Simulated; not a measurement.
# Bi2Cd2I2Se3Te, r2SCAN: a self-consistent calculation at fixed positions

Program: an electronic-structure code (development build), plane waves with its own PAW datasets. The cell is a crystal's, with a point defect. It was generated, and needn't be a real material.

## Input

Lengths are in Å, energies in eV and positions fractional. Keys for the starting density, mixing and convergence are left out.

```yaml
crystal:
  lattice:
    - [0.012678, 4.230926, 0.009091]
    - [6.824895, -2.094809, -0.019713]
    - [0.179225, -0.021628, -10.168895]
  atoms:
    - { symbol: Bi, position: [0.268359, 0.608802, 0.342762] }
    - { symbol: Bi, position: [0.698642, 0.458168, 0.677349] }
    - { symbol: Cd, position: [0.93154, 0.001003, 0.499934] }
    - { symbol: Cd, position: [0.954224, 0.00162, 0.001673] }
    - { symbol: I, position: [0.32409, 0.734927, 0.907318] }
    - { symbol: I, position: [0.628779, 0.28589, 0.07418] }
    - { symbol: Se, position: [0.848328, 0.799239, 0.264385] }
    - { symbol: Te, position: [0.134423, 0.177691, 0.730755] }
    - { symbol: Se, position: [0.357177, 0.720653, 0.545429] }
    - { symbol: Se, position: [0.666018, 0.305459, 0.412616] }
kpoints:
  mp_grid: { grid: [5, 3, 2], shift: [0.5, 0.0, 0.5] }
magnetization:
  spin_polarized: false
scf:
  occupations: { method: fermi_dirac }
  lower_state_search: "off"
hamiltonian:
  pseudopotentials: { kind: paw }
  xc: r2scan
total_charge: -1
basis:
  ecutwfc: 500
```

## Result

- Free energy: -79835.4569 eV per cell, -7983.5457 eV per atom (its zero depends on the PAW datasets)
- Energy extrapolated to zero smearing: -79835.3846 eV per cell
- Valence electrons: 169
- k-points at the start of the run: 15
- Spin: not polarised

Electrons near each atom are the smooth valence density's integral over a sphere (radii in Å: Bi 1.40, Cd 1.40, I 1.40, Se 1.40, Te 1.40). The spheres may overlap, only waves up to 11 Å⁻¹ are summed, and the values aren't ionic charges.

| Atom | Electrons |
|---|---|
| Bi 1 | 13.20 |
| Bi 2 | 12.82 |
| Cd 3 | 18.70 |
| Cd 4 | 18.63 |
| I 5 | 15.16 |
| I 6 | 15.14 |
| Se 7 | 15.24 |
| Te 8 | 14.29 |
| Se 9 | 15.51 |
| Se 10 | 15.04 |

Long-wave Fourier components of the smooth valence density, as its integral over the cell times exp(-iG·r), in electrons:

| h k l | d, Å | Re | Im |
|---|---|---|---|
| 0 0 1 | 10.168 | -17.1 | -1.77 |
| 0 1 0 | 6.830 | 12.1 | 6.60 |
| 0 1 1 | 5.723 | 21.4 | -3.93 |
| 0 1 -1 | 5.618 | 2.23 | -6.37 |
| 0 0 2 | 5.084 | 28.0 | 7.00 |
| 0 1 2 | 4.118 | 9.25 | -2.05 |
| 1 0 0 | 4.048 | 11.5 | 11.2 |
| 0 1 -2 | 4.040 | 42.0 | 1.50 |
| 1 -1 0 | 4.035 | 13.8 | 4.98 |
| 1 0 1 | 3.764 | 22.3 | -1.68 |
| 1 -1 -1 | 3.763 | 7.91 | -9.52 |
| 1 0 -1 | 3.759 | -18.3 | -1.81 |
| 1 -1 1 | 3.737 | -5.70 | -3.93 |
| 0 2 0 | 3.415 | -18.7 | -0.04 |

This state isn't known to be the ground state.
